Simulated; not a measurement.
# Se4Tl2Fe2, PBE with spin-orbit coupling: a self-consistent calculation at fixed positions

Program: an electronic-structure code (development build), plane waves with its own PAW datasets. The cell is strained, with displaced atoms. It was generated, and needn't be a real material.

## Input

Lengths are in Å, energies in eV and positions fractional. Keys for the starting density, mixing and convergence are left out.

```yaml
crystal:
  lattice:
    - [0.030318, 5.470421, -0.023022]
    - [5.957783, -2.702151, -0.071144]
    - [3.435188, 0.044821, -6.207143]
  atoms:
    - { symbol: Se, position: [0.54311, 0.077242, 0.703178] }
    - { symbol: Se, position: [0.466612, 0.933002, 0.291023] }
    - { symbol: Tl, position: [0.178108, 0.347602, 0.366802] }
    - { symbol: Tl, position: [0.830934, 0.654464, 0.624091] }
    - { symbol: Fe, position: [0.241569, 0.000988, 0.996351] }
    - { symbol: Fe, position: [0.746422, 0.996276, 0.999539] }
    - { symbol: Se, position: [0.180136, 0.35486, 0.909847] }
    - { symbol: Se, position: [0.821445, 0.632142, 0.097049] }
kpoints:
  mp_grid: { grid: [4, 4, 3], shift: [0.0, 0.5, 0.5] }
magnetization:
  noncollinear: true
  spin_orbit: true
scf:
  occupations: { method: fermi_dirac }
hamiltonian:
  pseudopotentials: { kind: paw_fr }
  xc: pbe
basis:
  ecutwfc: 420
```

## Result

- Free energy: -53799.8905 eV per cell, -6724.9863 eV per atom (its zero depends on the PAW datasets)
- Energy extrapolated to zero smearing: -53799.7786 eV per cell
- Valence electrons: 122
- k-points at the start of the run: 24
- Spin: spinor wavefunctions, with every site's spin moment under 0.01 μB

Electrons near each atom are the smooth valence density's integral over a sphere (radii in Å: Se 1.40, Tl 1.40, Fe 1.40). The spheres may overlap, only waves up to 11 Å⁻¹ are summed, and the values aren't ionic charges.

| Atom | Electrons |
|---|---|
| Se 1 | 15.00 |
| Se 2 | 14.99 |
| Tl 3 | 11.15 |
| Tl 4 | 11.14 |
| Fe 5 | 15.85 |
| Fe 6 | 15.83 |
| Se 7 | 15.03 |
| Se 8 | 15.00 |

Long-wave Fourier components of the smooth valence density, as its integral over the cell times exp(-iG·r), in electrons:

| h k l | d, Å | Re | Im |
|---|---|---|---|
| 0 0 1 | 6.159 | 30.3 | -0.72 |
| 0 1 1 | 5.549 | 26.3 | 0.40 |
| 0 1 0 | 5.186 | 23.6 | -1.21 |
| 1 0 0 | 4.849 | -5.14 | 0.50 |
| 1 -1 0 | 4.827 | -5.26 | -0.74 |
| 1 0 1 | 4.350 | 6.18 | -0.57 |
| 1 -1 -1 | 4.294 | 6.56 | 0.34 |
| 0 1 2 | 3.525 | 25.4 | 1.40 |
| 1 -1 1 | 3.444 | 13.3 | 0.54 |
| 1 0 -1 | 3.432 | 13.4 | -0.90 |
| 0 1 -1 | 3.251 | 1.57 | -1.23 |
| 1 1 1 | 3.232 | -18.9 | 0.05 |
| 1 -2 -1 | 3.196 | -17.8 | 0.77 |
| 0 0 2 | 3.079 | 12.1 | -0.48 |

A later search on this cell and these settings reached a state 121 meV per atom lower, so the state above isn't the ground state.
